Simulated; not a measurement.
# La2OsO4, a composed functional: a self-consistent calculation at fixed positions

Program: an electronic-structure code (development build), plane waves with its own PAW datasets. The cell is a known structure type with other elements put in, at an estimated volume. It was generated, and needn't be a real material.

## Input

Lengths are in Å, energies in eV and positions fractional. Keys for the starting density, mixing and convergence are left out.

```yaml
crystal:
  lattice:
    - [0.0, 4.08, 0.0]
    - [4.08, 0.0, 0.0]
    - [2.04, 2.04, -6.348903]
  atoms:
    - { symbol: La, position: [0.351, 0.351, 0.298] }
    - { symbol: La, position: [0.649, 0.649, 0.702] }
    - { symbol: Os, position: [0.0, 0.0, 0.0] }
    - { symbol: O, position: [0.5, 0.0, 0.0] }
    - { symbol: O, position: [0.0, 0.5, 0.0] }
    - { symbol: O, position: [0.75, 0.25, 0.5] }
    - { symbol: O, position: [0.25, 0.75, 0.5] }
kpoints:
  mp_grid: { grid: [3, 3, 2], shift: [0, 0, 0] }
magnetization:
  spin_polarized: false
scf:
  occupations: { method: fermi_dirac }
hamiltonian:
  pseudopotentials: { kind: paw }
  xc:
    exchange: hjs_pbesol
    correlation: pbesol
    exx: { coeff: 0.231, omega: 0.284 }
total_charge: 1
basis:
  ecutwfc: 420
```

## Result

The hybrid ran on the mesh above. Its free energy and density were then corrected to a 5×5×3 mesh, by adding the change that a PBEsol run showed between the two meshes.

- Free energy: -25926.7765 eV per cell, -3703.8252 eV per atom (its zero depends on the PAW datasets)
- Valence electrons: 61
- k-points at the start of the run: 8
- Spin: not polarised

Electrons near each atom are the smooth valence density's integral over a sphere (radii in Å: La 1.40, Os 1.40, O 0.95). The spheres may overlap, only waves up to 11 Å⁻¹ are summed, and the values aren't ionic charges.

| Atom | Electrons |
|---|---|
| La 1 | 8.14 |
| La 2 | 8.14 |
| Os 3 | 14.69 |
| O 4 | 5.64 |
| O 5 | 5.64 |
| O 6 | 5.66 |
| O 7 | 5.66 |

Long-wave Fourier components of the smooth valence density, as its integral over the cell times exp(-iG·r), in electrons:

| h k l | d, Å | Re | Im |
|---|---|---|---|
| 0 0 1 | 6.349 | 8.29 | 0.00 |
| 0 1 0 | 3.884 | 4.24 | 0.00 |
| 0 1 1 | 3.884 | 4.24 | 0.00 |
| 1 0 0 | 3.884 | 4.24 | 0.00 |
| 1 0 1 | 3.884 | 4.24 | 0.00 |
| 0 0 2 | 3.175 | 20.5 | 0.00 |
| 0 1 2 | 2.938 | 16.0 | 0.00 |
| 0 1 -1 | 2.938 | 16.0 | 0.00 |
| 1 0 2 | 2.938 | 16.0 | 0.00 |
| 1 0 -1 | 2.938 | 16.0 | 0.00 |
| 1 1 1 | 2.885 | -1.33 | 0.00 |
| 1 -1 0 | 2.885 | -1.33 | 0.00 |
| 1 1 0 | 2.627 | 6.20 | 0.00 |
| 1 1 2 | 2.627 | 6.20 | 0.00 |

This state isn't known to be the ground state.
